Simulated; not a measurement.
# ErIn3, PBEsol: a self-consistent calculation at fixed positions

Program: an electronic-structure code (development build), plane waves with its own PAW datasets. The cell is a known structure type with other elements put in, at an estimated volume. It was generated, and needn't be a real material.

## Input

Lengths are in Å, energies in eV and positions fractional. Keys for the starting density, mixing and convergence are left out.

```yaml
crystal:
  lattice:
    - [4.480277, 0.0, 0.0]
    - [0.0, 4.480277, 0.0]
    - [0.0, 0.0, 4.480277]
  atoms:
    - { symbol: Er, position: [0.0, 0.0, 0.0] }
    - { symbol: In, position: [0.0, 0.5, 0.5] }
    - { symbol: In, position: [0.5, 0.0, 0.5] }
    - { symbol: In, position: [0.5, 0.5, 0.0] }
kpoints:
  mp_grid: { grid: [4, 4, 4], shift: [0.0, 0.0, 0.0] }
magnetization:
  spin_polarized: false
scf:
  occupations: { method: fermi_dirac, width: 0.116 }
  lower_state_search: "off"
hamiltonian:
  pseudopotentials: { kind: paw }
  xc: pbesol
basis:
  ecutwfc: 420
```

## Result

- Free energy: -28550.6975 eV per cell, -7137.6744 eV per atom (its zero depends on the PAW datasets)
- Energy extrapolated to zero smearing: -28550.3680 eV per cell
- Valence electrons: 61
- k-points at the start of the run: 10
- Spin: not polarised

Electrons near each atom are the smooth valence density's integral over a sphere (radii in Å: Er 1.40, In 1.40). The spheres may overlap, only waves up to 11 Å⁻¹ are summed, and the values aren't ionic charges.

| Atom | Electrons |
|---|---|
| Er 1 | 20.11 |
| In 2 | 11.56 |
| In 3 | 11.56 |
| In 4 | 11.56 |

Long-wave Fourier components of the smooth valence density, as its integral over the cell times exp(-iG·r), in electrons:

| h k l | d, Å | Re | Im |
|---|---|---|---|
| 0 0 1 | 4.480 | 7.92 | 0.00 |
| 0 1 0 | 4.480 | 7.92 | 0.00 |
| 1 0 0 | 4.480 | 7.92 | 0.00 |
| 0 1 1 | 3.168 | 7.07 | 0.00 |
| 0 1 -1 | 3.168 | 7.07 | 0.00 |
| 1 0 1 | 3.168 | 7.07 | 0.00 |
| 1 0 -1 | 3.168 | 7.07 | 0.00 |
| 1 1 0 | 3.168 | 7.07 | 0.00 |
| 1 -1 0 | 3.168 | 7.07 | 0.00 |
| 1 1 1 | 2.587 | 32.6 | 0.00 |
| 1 1 -1 | 2.587 | 32.6 | 0.00 |
| 1 -1 1 | 2.587 | 32.6 | 0.00 |
| 1 -1 -1 | 2.587 | 32.6 | 0.00 |
| 0 0 2 | 2.240 | 28.0 | 0.00 |

This state isn't known to be the ground state.
